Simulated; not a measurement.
# Si4Ir4Er4, PBE: a self-consistent calculation at fixed positions

Program: an electronic-structure code (development build), plane waves with its own PAW datasets. The cell matches entry 1526727 of the Crystallography Open Database, at 0.993 times its volume per atom.

## Input

Lengths are in Å, energies in eV and positions fractional. Keys for the starting density, mixing and convergence are left out.

```yaml
crystal:
  lattice:
    - [6.719444, 0.0, 0.0]
    - [0.0, 4.149916, 0.0]
    - [0.0, 0.0, 7.427426]
  atoms:
    - { symbol: Si, position: [0.255, 0.25, 0.3733] }
    - { symbol: Si, position: [0.245, 0.75, 0.8733] }
    - { symbol: Si, position: [0.755, 0.25, 0.1267] }
    - { symbol: Si, position: [0.745, 0.75, 0.6267] }
    - { symbol: Ir, position: [0.155, 0.25, 0.0709] }
    - { symbol: Ir, position: [0.345, 0.75, 0.5709] }
    - { symbol: Ir, position: [0.655, 0.25, 0.4291] }
    - { symbol: Ir, position: [0.845, 0.75, 0.9291] }
    - { symbol: Er, position: [0.0099, 0.25, 0.6884] }
    - { symbol: Er, position: [0.4901, 0.75, 0.1884] }
    - { symbol: Er, position: [0.5099, 0.25, 0.8116] }
    - { symbol: Er, position: [0.9901, 0.75, 0.3116] }
kpoints:
  mp_grid: { grid: [3, 4, 3], shift: [0.5, 0.5, 0.5] }
magnetization:
  spin_polarized: false
scf:
  occupations: { method: fermi_dirac }
  lower_state_search: "off"
hamiltonian:
  pseudopotentials: { kind: paw }
  xc: pbe
basis:
  ecutwfc: 420
```

## Result

- Free energy: -98638.0795 eV per cell, -8219.8400 eV per atom (its zero depends on the PAW datasets)
- Energy extrapolated to zero smearing: -98637.0070 eV per cell
- Valence electrons: 172
- k-points at the start of the run: 8
- Spin: not polarised

Electrons near each atom are the smooth valence density's integral over a sphere (radii in Å: Si 1.40, Ir 1.40, Er 1.40). The spheres may overlap, only waves up to 11 Å⁻¹ are summed, and the values aren't ionic charges.

| Atom | Electrons |
|---|---|
| Si 1 | 3.73 |
| Si 2 | 3.73 |
| Si 3 | 3.73 |
| Si 4 | 3.73 |
| Ir 5 | 16.08 |
| Ir 6 | 16.08 |
| Ir 7 | 16.08 |
| Ir 8 | 16.08 |
| Er 9 | 20.21 |
| Er 10 | 20.21 |
| Er 11 | 20.21 |
| Er 12 | 20.21 |

Long-wave Fourier components of the smooth valence density, as its integral over the cell times exp(-iG·r), in electrons:

| h k l | d, Å | Re | Im |
|---|---|---|---|
| 1 0 1 | 4.983 | 0.46 | 0.00 |
| 1 0 -1 | 4.983 | 0.46 | 0.00 |
| 0 0 2 | 3.714 | -17.4 | 0.00 |
| 0 1 1 | 3.623 | 35.1 | 0.00 |
| 0 1 -1 | 3.623 | -35.1 | 0.00 |
| 2 0 0 | 3.360 | 39.7 | 0.00 |
| 1 0 2 | 3.250 | -25.0 | 0.00 |
| 1 0 -2 | 3.250 | 25.0 | 0.00 |
| 1 1 1 | 3.189 | -26.6 | 0.00 |
| 1 1 -1 | 3.189 | -26.6 | 0.00 |
| 1 -1 1 | 3.189 | 26.6 | 0.00 |
| 1 -1 -1 | 3.189 | 26.6 | 0.00 |
| 2 0 1 | 3.061 | -9.41 | 0.00 |
| 2 0 -1 | 3.061 | 9.41 | 0.00 |

This state isn't known to be the ground state.
